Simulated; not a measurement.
# Pd8Sn4Tm4, PBE: a self-consistent calculation at fixed positions

Program: an electronic-structure code (development build), plane waves with its own PAW datasets. The cell is strained, with displaced atoms. It was generated, and needn't be a real material.

## Input

Lengths are in Å, energies in eV and positions fractional. Keys for the starting density, mixing and convergence are left out.

```yaml
crystal:
  lattice:
    - [-3.433611, 0.016327, 3.343576]
    - [3.347617, -6.58207, 3.224928]
    - [3.419767, 6.686873, 3.362386]
  atoms:
    - { symbol: Pd, position: [0.993809, 0.123036, 0.376736] }
    - { symbol: Pd, position: [0.99752, 0.629452, 0.879787] }
    - { symbol: Pd, position: [0.486622, 0.1272, 0.864278] }
    - { symbol: Pd, position: [0.502936, 0.615527, 0.371432] }
    - { symbol: Pd, position: [0.01139, 0.372551, 0.127534] }
    - { symbol: Pd, position: [0.992179, 0.879783, 0.624687] }
    - { symbol: Pd, position: [0.505434, 0.372809, 0.628803] }
    - { symbol: Pd, position: [0.518161, 0.875626, 0.131229] }
    - { symbol: Sn, position: [0.004183, 0.000849, 0.983429] }
    - { symbol: Sn, position: [0.987815, 0.496191, 0.495221] }
    - { symbol: Sn, position: [0.495374, 0.009061, 0.497627] }
    - { symbol: Sn, position: [0.492466, 0.500126, 0.995218] }
    - { symbol: Tm, position: [0.995185, 0.252253, 0.748552] }
    - { symbol: Tm, position: [0.00599, 0.756381, 0.252711] }
    - { symbol: Tm, position: [0.50312, 0.250256, 0.258153] }
    - { symbol: Tm, position: [0.498825, 0.751963, 0.761002] }
kpoints:
  mp_grid: { grid: [4, 3, 3], shift: [0.0, 0.5, 0.0] }
magnetization:
  spin_polarized: false
scf:
  occupations: { method: fermi_dirac }
  lower_state_search: "off"
hamiltonian:
  pseudopotentials: { kind: paw }
  xc: pbe
basis:
  ecutwfc: 420
```

## Result

- Free energy: -131536.9815 eV per cell, -8221.0613 eV per atom (its zero depends on the PAW datasets)
- Energy extrapolated to zero smearing: -131536.0910 eV per cell
- Valence electrons: 292
- k-points at the start of the run: 19
- Spin: not polarised

Electrons near each atom are the smooth valence density's integral over a sphere (radii in Å: Pd 1.40, Sn 1.40, Tm 1.40). The spheres may overlap, only waves up to 11 Å⁻¹ are summed, and the values aren't ionic charges.

| Atom | Electrons |
|---|---|
| Pd 1 | 17.35 |
| Pd 2 | 17.34 |
| Pd 3 | 17.34 |
| Pd 4 | 17.31 |
| Pd 5 | 17.31 |
| Pd 6 | 17.33 |
| Pd 7 | 17.36 |
| Pd 8 | 17.33 |
| Sn 9 | 12.31 |
| Sn 10 | 12.30 |
| Sn 11 | 12.33 |
| Sn 12 | 12.30 |
| Tm 13 | 21.06 |
| Tm 14 | 21.03 |
| Tm 15 | 21.04 |
| Tm 16 | 21.02 |

Long-wave Fourier components of the smooth valence density, as its integral over the cell times exp(-iG·r), in electrons:

| h k l | d, Å | Re | Im |
|---|---|---|---|
| 0 0 1 | 7.774 | -0.98 | 1.00 |
| 0 1 0 | 7.611 | 1.14 | -2.26 |
| 0 1 -1 | 6.633 | -2.43 | 3.09 |
| 1 0 0 | 4.791 | 0.07 | 1.54 |
| 0 1 1 | 4.719 | -0.04 | 5.72 |
| 1 0 -1 | 4.111 | -0.35 | -2.87 |
| 1 -1 0 | 4.103 | 2.88 | -0.82 |
| 1 0 1 | 4.046 | 0.14 | -2.89 |
| 0 1 -2 | 4.039 | -0.11 | 0.41 |
| 1 1 0 | 4.008 | 0.76 | 1.49 |
| 0 2 -1 | 3.970 | -3.79 | 1.31 |
| 1 -1 1 | 3.897 | -27.1 | 4.74 |
| 0 0 2 | 3.887 | -35.7 | 8.01 |
| 1 1 -1 | 3.870 | -35.1 | -1.60 |

This state isn't known to be the ground state.
